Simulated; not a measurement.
# NdP2Ti2, PBE: a self-consistent calculation at fixed positions

Program: an electronic-structure code (development build), plane waves with its own PAW datasets. The cell is a known structure type with other elements put in, at an estimated volume. It was generated, and needn't be a real material.

## Input

Lengths are in Å, energies in eV and positions fractional. Keys for the starting density, mixing and convergence are left out.

```yaml
crystal:
  lattice:
    - [0.0, 4.11326506, 0.0]
    - [4.11326506, 0.0, 0.0]
    - [2.05663304, 2.05663304, -4.93602276]
  atoms:
    - { symbol: Nd, position: [0.0, 0.0, 0.0] }
    - { symbol: P, position: [0.375, 0.375, 0.25] }
    - { symbol: P, position: [0.625, 0.625, 0.75] }
    - { symbol: Ti, position: [0.75, 0.25, 0.5] }
    - { symbol: Ti, position: [0.25, 0.75, 0.5] }
kpoints:
  mp_grid: { grid: [5, 5, 4], shift: [0.5, 0.5, 0.5] }
magnetization:
  spin_polarized: true
scf:
  occupations: { method: fermi_dirac, width: 0.1174 }
hamiltonian:
  pseudopotentials: { kind: paw }
  xc: pbe
basis:
  ecutwfc: 420
```

## Result

- Free energy: -13846.6499 eV per cell, -2769.3300 eV per atom (its zero depends on the PAW datasets)
- Energy extrapolated to zero smearing: -13846.5135 eV per cell
- Valence electrons: 48
- k-points at the start of the run: 30
- Spin: collinear
- Total spin moment of the cell: about 3.4 μB

Electrons near each atom are the smooth valence density's integral over a sphere (radii in Å: Nd 1.40, P 1.39, Ti 1.40). The spheres may overlap, only waves up to 11 Å⁻¹ are summed, and the values aren't ionic charges. The spin moments are the program's own, from other spheres that don't overlap.

| Atom | Electrons | Spin moment, μB |
|---|---|---|
| Nd 1 | 11.65 | 3.25 |
| P 2 | 5.01 | -0.02 |
| P 3 | 5.01 | -0.02 |
| Ti 4 | 11.40 | 0.01 |
| Ti 5 | 11.40 | 0.01 |

Long-wave Fourier components of the smooth valence density, as its integral over the cell times exp(-iG·r), in electrons:

| h k l | d, Å | Re | Im |
|---|---|---|---|
| 0 0 1 | 4.936 | -9.42 | 0.00 |
| 0 1 0 | 3.797 | 4.69 | 0.00 |
| 1 0 0 | 3.797 | 4.69 | 0.00 |
| 0 1 1 | 3.797 | 4.69 | 0.00 |
| 1 0 1 | 3.797 | 4.69 | 0.00 |
| 1 1 1 | 2.909 | -4.62 | 0.00 |
| 1 -1 0 | 2.909 | -4.62 | 0.00 |
| 0 1 -1 | 2.570 | 7.05 | 0.00 |
| 1 0 -1 | 2.570 | 7.05 | 0.00 |
| 0 1 2 | 2.570 | 7.05 | 0.00 |
| 1 0 2 | 2.570 | 7.05 | 0.00 |
| 1 -1 1 | 2.506 | 17.4 | 0.00 |
| 1 -1 -1 | 2.506 | 17.4 | 0.00 |
| 1 1 0 | 2.506 | 17.4 | 0.00 |

This state isn't known to be the ground state. An open f shell has many self-consistent states, and a run often ends in a higher one.
